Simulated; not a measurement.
# PtCoF6, a composed functional: a self-consistent calculation at fixed positions

Program: an electronic-structure code (development build), plane waves with its own PAW datasets. The cell is strained, with displaced atoms. It was generated, and needn't be a real material.

## Input

Lengths are in Å, energies in eV and positions fractional. Keys for the starting density, mixing and convergence are left out.

```yaml
crystal:
  lattice:
    - [5.161623, -0.012836, -0.034181]
    - [-2.591928, 4.428681, 0.050934]
    - [-0.024058, -2.912193, 4.421155]
  atoms:
    - { symbol: Pt, position: [0.971292, 0.954556, 0.999072] }
    - { symbol: Co, position: [0.493632, 0.995211, 0.446089] }
    - { symbol: F, position: [0.241682, 0.870075, 0.755653] }
    - { symbol: F, position: [0.856529, 0.114057, 0.787631] }
    - { symbol: F, position: [0.645312, 0.521624, 0.755947] }
    - { symbol: F, position: [0.729919, 0.063228, 0.203142] }
    - { symbol: F, position: [0.110212, 0.866828, 0.244057] }
    - { symbol: F, position: [0.356877, 0.455132, 0.218238] }
kpoints:
  mp_grid: { grid: [4, 5, 4], shift: [0.5, 0.5, 0.5] }
magnetization:
  spin_polarized: false
scf:
  occupations: { method: methfessel_paxton, width: 0.1927 }
  lower_state_search: "off"
hamiltonian:
  pseudopotentials: { kind: paw }
  xc: { exchange: { rpbe: 0.76, rpw86: 0.24 }, correlation: lyp }
basis:
  ecutwfc: 420
```

## Result

- Free energy: -22542.1788 eV per cell, -2817.7723 eV per atom (its zero depends on the PAW datasets)
- Energy extrapolated to zero smearing: -22542.1676 eV per cell
- Valence electrons: 77
- k-points at the start of the run: 40
- Spin: not polarised

Electrons near each atom are the smooth valence density's integral over a sphere (radii in Å: Pt 1.40, Co 1.39, F 0.96). The spheres may overlap, only waves up to 11 Å⁻¹ are summed, and the values aren't ionic charges.

| Atom | Electrons |
|---|---|
| Pt 1 | 18.60 |
| Co 2 | 16.72 |
| F 3 | 6.69 |
| F 4 | 6.74 |
| F 5 | 6.92 |
| F 6 | 6.89 |
| F 7 | 6.85 |
| F 8 | 6.71 |

Long-wave Fourier components of the smooth valence density, as the integral over the cell of the density times exp(-iG·r), in electrons:

| h k l | d, Å | Re | Im |
|---|---|---|---|
| 0 0 1 | 4.443 | 5.35 | -4.41 |
| 1 -1 0 | 4.261 | 1.18 | -1.38 |
| 1 0 0 | 4.215 | -0.54 | 2.65 |
| 0 1 -1 | 4.177 | 1.73 | 7.29 |
| 0 1 0 | 3.712 | 31.7 | 5.55 |
| 1 0 -1 | 3.706 | 31.0 | -0.23 |
| 1 -1 1 | 3.677 | 30.0 | 4.08 |
| 1 -1 -1 | 2.697 | 16.3 | -0.29 |
| 1 0 1 | 2.662 | 15.0 | 7.57 |
| 0 1 -2 | 2.641 | 13.7 | -7.40 |
| 2 -1 0 | 2.581 | 6.22 | 0.40 |
| 1 -2 1 | 2.565 | 7.28 | 1.20 |
| 1 1 -1 | 2.554 | 5.11 | 0.27 |
| 0 1 1 | 2.299 | -1.74 | -3.68 |

This state isn't known to be the ground state. Spin polarisation was switched off, and a magnetic state may lie much lower.
